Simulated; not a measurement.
# Ir3Nb, HSE06: a self-consistent calculation at fixed positions

Program: an electronic-structure code (development build), plane waves with its own PAW datasets. The cell is a known structure type with other elements put in, then strained and with its atoms displaced. It was generated, and needn't be a real material.

## Input

Lengths are in Å, energies in eV and positions fractional. Keys for the starting density, mixing and convergence are left out.

```yaml
crystal:
  lattice:
    - [3.723576, 0.016295, -0.012068]
    - [0.016295, 3.74798, -0.010189]
    - [-0.012068, -0.010189, 3.766389]
  atoms:
    - { symbol: Ir, position: [0.995415, 0.470879, 0.523819] }
    - { symbol: Ir, position: [0.493616, 0.99371, 0.534437] }
    - { symbol: Ir, position: [0.465368, 0.476682, 0.985483] }
    - { symbol: Nb, position: [0.982786, 0.044146, 0.015291] }
kpoints:
  mp_grid: { grid: [3, 3, 3], shift: [0, 0, 0] }
magnetization:
  spin_polarized: false
scf:
  occupations: { method: methfessel_paxton, width: 0.0541 }
hamiltonian:
  pseudopotentials: { kind: paw }
  xc: hse06
basis:
  ecutwfc: 420
```

## Result

The hybrid ran on the mesh above. Its free energy and density were then corrected to a 5×5×5 mesh, by adding the change that a PBE run showed between the two meshes.

- Free energy: -40366.3451 eV per cell, -10091.5863 eV per atom (its zero depends on the PAW datasets)
- Valence electrons: 64
- k-points at the start of the run: 14
- Spin: not polarised

Electrons near each atom are the smooth valence density's integral over a sphere (radii in Å: Ir 1.40, Nb 1.40). The spheres may overlap, only waves up to 11 Å⁻¹ are summed, and the values aren't ionic charges.

| Atom | Electrons |
|---|---|
| Ir 1 | 16.77 |
| Ir 2 | 16.71 |
| Ir 3 | 16.79 |
| Nb 4 | 12.15 |

Long-wave Fourier components of the smooth valence density, as its integral over the cell times exp(-iG·r), in electrons:

| h k l | d, Å | Re | Im |
|---|---|---|---|
| 0 0 1 | 3.766 | -3.26 | 4.67 |
| 0 1 0 | 3.748 | -3.55 | -5.81 |
| 1 0 0 | 3.723 | -3.31 | -1.80 |
| 0 1 -1 | 2.664 | -3.19 | -0.96 |
| 1 0 -1 | 2.656 | -3.10 | 0.73 |
| 1 1 0 | 2.653 | -3.34 | -0.44 |
| 0 1 1 | 2.650 | -2.93 | -2.37 |
| 1 0 1 | 2.639 | -2.56 | -3.04 |
| 1 -1 0 | 2.630 | -3.23 | 4.16 |
| 1 1 -1 | 2.178 | 23.0 | 5.68 |
| 1 1 1 | 2.160 | 22.7 | 1.26 |
| 1 -1 -1 | 2.157 | 22.9 | 3.18 |
| 1 -1 1 | 2.156 | 22.8 | -1.07 |
| 0 0 2 | 1.883 | 17.5 | -3.30 |

This state isn't known to be the ground state.
